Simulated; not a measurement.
# RhF3, r2SCAN: a self-consistent calculation at fixed positions

Program: an electronic-structure code (development build), plane waves with its own PAW datasets. The cell is a known structure type with other elements put in, at an estimated volume. It was generated, and needn't be a real material.

## Input

Lengths are in Å, energies in eV and positions fractional. Keys for the starting density, mixing and convergence are left out.

```yaml
crystal:
  lattice:
    - [3.9441437, 0.0, 0.0]
    - [0.0, 3.9441437, 0.0]
    - [0.0, 0.0, 3.9441437]
  atoms:
    - { symbol: Rh, position: [0.0, 0.0, 0.0], spin: 4.0 }
    - { symbol: F, position: [0.5, 0.0, 0.0] }
    - { symbol: F, position: [0.0, 0.5, 0.0] }
    - { symbol: F, position: [0.0, 0.0, 0.5] }
kpoints:
  mp_grid: { grid: [5, 5, 5], shift: [0.0, 0.0, 0.0] }
magnetization:
  spin_polarized: true
scf:
  occupations: { method: fermi_dirac }
hamiltonian:
  pseudopotentials: { kind: paw }
  xc: r2scan
basis:
  ecutwfc: 500
```

## Result

- Free energy: -8842.2596 eV per cell, -2210.5649 eV per atom (its zero depends on the PAW datasets)
- Energy extrapolated to zero smearing: -8842.2250 eV per cell
- Valence electrons: 38
- k-points at the start of the run: 10
- Spin: collinear, with every site's spin moment under 0.01 μB

Electrons near each atom are the smooth valence density's integral over a sphere (radii in Å: Rh 1.40, F 0.96). The spheres may overlap, only waves up to 11 Å⁻¹ are summed, and the values aren't ionic charges.

| Atom | Electrons |
|---|---|
| Rh 1 | 16.49 |
| F 2 | 6.76 |
| F 3 | 6.76 |
| F 4 | 6.76 |

Long-wave Fourier components of the smooth valence density, as the integral over the cell of the density times exp(-iG·r), in electrons:

| h k l | d, Å | Re | Im |
|---|---|---|---|
| 0 0 1 | 3.944 | 18.5 | 0.00 |
| 0 1 0 | 3.944 | 18.5 | 0.00 |
| 1 0 0 | 3.944 | 18.5 | 0.00 |
| 0 1 1 | 2.789 | 4.59 | 0.00 |
| 0 1 -1 | 2.789 | 4.59 | 0.00 |
| 1 0 1 | 2.789 | 4.59 | 0.00 |
| 1 0 -1 | 2.789 | 4.59 | 0.00 |
| 1 1 0 | 2.789 | 4.59 | 0.00 |
| 1 -1 0 | 2.789 | 4.59 | 0.00 |
| 1 1 1 | 2.277 | -5.51 | 0.00 |
| 1 1 -1 | 2.277 | -5.51 | 0.00 |
| 1 -1 1 | 2.277 | -5.51 | 0.00 |
| 1 -1 -1 | 2.277 | -5.51 | 0.00 |
| 0 0 2 | 1.972 | 18.3 | 0.00 |

This state isn't known to be the ground state.
